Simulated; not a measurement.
# Na5Be5H15, PBE: a self-consistent calculation at fixed positions

Program: an electronic-structure code (development build), plane waves with its own PAW datasets. The cell is a slab in vacuum. It was generated, and needn't be a real material.

## Input

Lengths are in Å, energies in eV and positions fractional. Keys for the starting density, mixing and convergence are left out.

```yaml
crystal:
  lattice:
    - [3.380484, 0.0, 0.0]
    - [-0.085162, -4.605991, 0.0]
    - [0.0, 0.0, 20.378379]
  atoms:
    - { symbol: Na, position: [0.506346, 0.877973, 0.081399] }
    - { symbol: Na, position: [0.468644, 0.339669, 0.206997] }
    - { symbol: Na, position: [0.526617, 0.841782, 0.311375] }
    - { symbol: Na, position: [0.510782, 0.375738, 0.416711] }
    - { symbol: Na, position: [0.529498, 0.807073, 0.537135] }
    - { symbol: Be, position: [0.000562, 0.445454, 0.077775] }
    - { symbol: Be, position: [0.965926, 0.889755, 0.187244] }
    - { symbol: Be, position: [0.021189, 0.365353, 0.305205] }
    - { symbol: Be, position: [0.975036, 0.826166, 0.42747] }
    - { symbol: Be, position: [0.975296, 0.417746, 0.536881] }
    - { symbol: H, position: [0.427312, 0.361712, 0.090226] }
    - { symbol: H, position: [0.533982, 0.818219, 0.200734] }
    - { symbol: H, position: [0.466784, 0.430616, 0.311149] }
    - { symbol: H, position: [0.529709, 0.880787, 0.421132] }
    - { symbol: H, position: [0.405109, 0.384242, 0.537813] }
    - { symbol: H, position: [0.020869, 0.094514, 0.021049] }
    - { symbol: H, position: [0.996492, 0.624795, 0.147956] }
    - { symbol: H, position: [0.003879, 0.113546, 0.250397] }
    - { symbol: H, position: [0.076514, 0.61636, 0.371555] }
    - { symbol: H, position: [0.99459, 0.041947, 0.482373] }
    - { symbol: H, position: [0.981072, 0.63281, 0.024572] }
    - { symbol: H, position: [0.992579, 0.108418, 0.141861] }
    - { symbol: H, position: [0.979705, 0.64325, 0.25156] }
    - { symbol: H, position: [0.013704, 0.185065, 0.363832] }
    - { symbol: H, position: [0.04374, 0.640277, 0.475252] }
kpoints:
  mp_grid: { grid: [5, 4, 1], shift: [0.0, 0.5, 0.0] }
magnetization:
  spin_polarized: false
scf:
  occupations: { method: fermi_dirac }
  lower_state_search: "off"
hamiltonian:
  pseudopotentials: { kind: paw }
  xc: pbe
basis:
  ecutwfc: 420
```

## Result

- Free energy: -8128.9446 eV per cell, -325.1578 eV per atom (its zero depends on the PAW datasets)
- Energy extrapolated to zero smearing: -8128.8734 eV per cell
- Valence electrons: 70
- k-points at the start of the run: 10
- Spin: not polarised

Electrons near each atom are the smooth valence density's integral over a sphere (radii in Å: Na 1.40, Be 1.31, H 0.66). The spheres may overlap, only waves up to 11 Å⁻¹ are summed, and the values aren't ionic charges.

| Atom | Electrons |
|---|---|
| Na 1 | 8.42 |
| Na 2 | 8.51 |
| Na 3 | 8.51 |
| Na 4 | 8.49 |
| Na 5 | 8.47 |
| Be 6 | 2.07 |
| Be 7 | 2.50 |
| Be 8 | 2.31 |
| Be 9 | 2.53 |
| Be 10 | 1.81 |
| H 11 | 0.67 |
| H 12 | 0.70 |
| H 13 | 0.72 |
| H 14 | 0.70 |
| H 15 | 0.69 |
| H 16 | 0.54 |
| H 17 | 0.72 |
| H 18 | 0.71 |
| H 19 | 0.71 |
| H 20 | 0.68 |
| H 21 | 0.67 |
| H 22 | 0.73 |
| H 23 | 0.68 |
| H 24 | 0.72 |
| H 25 | 0.77 |

Long-wave Fourier components of the smooth valence density, as its integral over the cell times exp(-iG·r), in electrons:

| h k l | d, Å | Re | Im |
|---|---|---|---|
| 0 0 1 | 20.378 | -12.5 | -36.8 |
| 0 0 2 | 10.189 | 5.47 | -3.46 |
| 0 0 3 | 6.793 | -6.85 | -4.74 |
| 0 0 4 | 5.095 | 2.71 | -8.49 |
| 0 1 0 | 4.606 | 0.58 | 7.33 |
| 0 1 1 | 4.493 | 3.40 | -1.32 |
| 0 1 -1 | 4.493 | 5.66 | -3.10 |
| 0 1 2 | 4.197 | 5.75 | 2.30 |
| 0 1 -2 | 4.197 | -1.76 | 11.6 |
| 0 0 5 | 4.076 | -2.85 | -0.40 |
| 0 1 3 | 3.812 | 1.35 | 2.83 |
| 0 1 -3 | 3.812 | 4.44 | 3.01 |
| 0 1 4 | 3.417 | 20.2 | -10.9 |
| 0 1 -4 | 3.417 | -19.7 | 14.7 |

This state isn't known to be the ground state.
